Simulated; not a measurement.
# B2S8Sc2, a composed functional: a self-consistent calculation at fixed positions

Program: an electronic-structure code (development build), plane waves with its own PAW datasets. The cell is a known structure type with other elements put in, at an estimated volume. It was generated, and needn't be a real material.

## Input

Lengths are in Å, energies in eV and positions fractional. Keys for the starting density, mixing and convergence are left out.

```yaml
crystal:
  lattice:
    - [5.568967, 0.0, 0.0]
    - [0.0, 5.628528, 0.0]
    - [0.0, 0.0, 8.983806]
  atoms:
    - { symbol: B, position: [0.5, 0.0, 0.5] }
    - { symbol: S, position: [0.2, 0.26, 0.125] }
    - { symbol: S, position: [0.8, 0.74, 0.125] }
    - { symbol: S, position: [0.2, 0.74, 0.875] }
    - { symbol: S, position: [0.8, 0.26, 0.875] }
    - { symbol: B, position: [0.0, 0.0, 0.0] }
    - { symbol: S, position: [0.74, 0.8, 0.63] }
    - { symbol: S, position: [0.26, 0.2, 0.63] }
    - { symbol: S, position: [0.74, 0.2, 0.37] }
    - { symbol: S, position: [0.26, 0.8, 0.37] }
    - { symbol: Sc, position: [0.0, 0.5, 0.0] }
    - { symbol: Sc, position: [0.0, 0.0, 0.5] }
kpoints:
  mp_grid: { grid: [3, 3, 2], shift: [0.5, 0.0, 0.5] }
magnetization:
  spin_polarized: false
scf:
  occupations: { method: cold, width: 0.011 }
  lower_state_search: "off"
hamiltonian:
  pseudopotentials: { kind: paw }
  xc: { exchange: { rpw86: 0.86, rpbe: 0.14 }, correlation: pbesol }
basis:
  ecutwfc: 420
```

## Result

- Free energy: -11970.3091 eV per cell, -997.5258 eV per atom (its zero depends on the PAW datasets)
- Energy extrapolated to zero smearing: -11970.3093 eV per cell
- Valence electrons: 76
- k-points at the start of the run: 4
- Spin: not polarised

Electrons near each atom are the smooth valence density's integral over a sphere (radii in Å: B 1.15, S 1.32, Sc 1.40). The spheres may overlap, only waves up to 11 Å⁻¹ are summed, and the values aren't ionic charges.

| Atom | Electrons |
|---|---|
| B 1 | 2.63 |
| S 2 | 5.37 |
| S 3 | 5.37 |
| S 4 | 5.37 |
| S 5 | 5.37 |
| B 6 | 2.48 |
| S 7 | 5.31 |
| S 8 | 5.31 |
| S 9 | 5.31 |
| S 10 | 5.31 |
| Sc 11 | 11.21 |
| Sc 12 | 10.70 |

Long-wave Fourier components of the smooth valence density, as its integral over the cell times exp(-iG·r), in electrons:

| h k l | d, Å | Re | Im |
|---|---|---|---|
| 0 0 1 | 8.984 | 0.51 | 0.00 |
| 0 1 0 | 5.628 | 9.18 | 0.00 |
| 1 0 0 | 5.569 | 22.7 | 0.00 |
| 0 1 1 | 4.770 | -21.5 | 0.00 |
| 0 1 -1 | 4.770 | -21.5 | 0.00 |
| 1 0 1 | 4.733 | 8.60 | 0.00 |
| 1 0 -1 | 4.733 | 8.60 | 0.00 |
| 0 0 2 | 4.492 | 19.6 | 0.00 |
| 1 1 0 | 3.959 | -0.66 | 0.00 |
| 1 -1 0 | 3.959 | -0.66 | 0.00 |
| 1 1 1 | 3.623 | -11.7 | -0.28 |
| 1 1 -1 | 3.623 | -11.7 | 0.28 |
| 1 -1 1 | 3.623 | -11.7 | 0.28 |
| 1 -1 -1 | 3.623 | -11.7 | -0.28 |

This state isn't known to be the ground state.
